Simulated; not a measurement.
# Sn2Ge6P6, PBE: a self-consistent calculation at fixed positions

Program: an electronic-structure code (development build), plane waves with its own PAW datasets. The cell is a known structure type with other elements put in, then strained and with its atoms displaced. It was generated, and needn't be a real material.

## Input

Lengths are in Å, energies in eV and positions fractional. Keys for the starting density, mixing and convergence are left out.

```yaml
crystal:
  lattice:
    - [3.718163, -0.027267, 0.004744]
    - [-0.063191, 8.2276, 0.109179]
    - [0.013512, 0.134181, 10.471251]
  atoms:
    - { symbol: Sn, position: [0.022137, 0.376142, 0.999812] }
    - { symbol: Sn, position: [0.990807, 0.62138, 0.49677] }
    - { symbol: Ge, position: [0.499617, 0.194436, 0.421295] }
    - { symbol: Ge, position: [0.498046, 0.805555, 0.932192] }
    - { symbol: Ge, position: [0.992158, 0.697972, 0.224748] }
    - { symbol: Ge, position: [0.996957, 0.296633, 0.730209] }
    - { symbol: Ge, position: [0.967088, 0.999622, 0.140302] }
    - { symbol: Ge, position: [0.039883, 0.988724, 0.662407] }
    - { symbol: P, position: [0.980927, 0.245832, 0.282588] }
    - { symbol: P, position: [0.006141, 0.762013, 0.759973] }
    - { symbol: P, position: [0.499624, 0.081704, 0.003305] }
    - { symbol: P, position: [0.519344, 0.932941, 0.502986] }
    - { symbol: P, position: [0.499246, 0.647194, 0.076741] }
    - { symbol: P, position: [0.485856, 0.392684, 0.581452] }
kpoints:
  mp_grid: { grid: [5, 3, 2], shift: [0.5, 0.5, 0.5] }
magnetization:
  spin_polarized: false
scf:
  occupations: { method: fermi_dirac }
  lower_state_search: "off"
hamiltonian:
  pseudopotentials: { kind: paw }
  xc: pbe
basis:
  ecutwfc: 420
```

## Result

- Free energy: -42349.1018 eV per cell, -3024.9358 eV per atom (its zero depends on the PAW datasets)
- Energy extrapolated to zero smearing: -42349.0041 eV per cell
- Valence electrons: 142
- k-points at the start of the run: 15
- Spin: not polarised

Electrons near each atom are the smooth valence density's integral over a sphere (radii in Å: Sn 1.40, Ge 1.40, P 1.39). The spheres may overlap, only waves up to 11 Å⁻¹ are summed, and the values aren't ionic charges.

| Atom | Electrons |
|---|---|
| Sn 1 | 12.06 |
| Sn 2 | 12.09 |
| Ge 3 | 13.18 |
| Ge 4 | 13.34 |
| Ge 5 | 12.85 |
| Ge 6 | 12.77 |
| Ge 7 | 12.96 |
| Ge 8 | 13.14 |
| P 9 | 4.45 |
| P 10 | 4.60 |
| P 11 | 4.50 |
| P 12 | 4.46 |
| P 13 | 4.96 |
| P 14 | 4.54 |

Long-wave Fourier components of the smooth valence density, as its integral over the cell times exp(-iG·r), in electrons:

| h k l | d, Å | Re | Im |
|---|---|---|---|
| 0 0 1 | 10.469 | 1.80 | 0.28 |
| 0 1 0 | 8.225 | 11.1 | 1.08 |
| 0 1 1 | 6.551 | 9.38 | 10.9 |
| 0 1 -1 | 6.387 | -5.55 | 8.74 |
| 0 0 2 | 5.234 | 10.4 | -14.1 |
| 0 1 2 | 4.469 | -4.79 | -9.16 |
| 0 1 -2 | 4.365 | -11.2 | 11.0 |
| 0 2 0 | 4.112 | -14.9 | 1.06 |
| 0 2 1 | 3.862 | -24.0 | 22.0 |
| 0 2 -1 | 3.794 | 22.3 | 19.1 |
| 1 0 0 | 3.718 | 34.8 | -0.38 |
| 1 0 1 | 3.507 | 5.39 | 1.96 |
| 1 0 -1 | 3.500 | -3.97 | -0.52 |
| 0 0 3 | 3.490 | 3.46 | -5.90 |

This state isn't known to be the ground state.
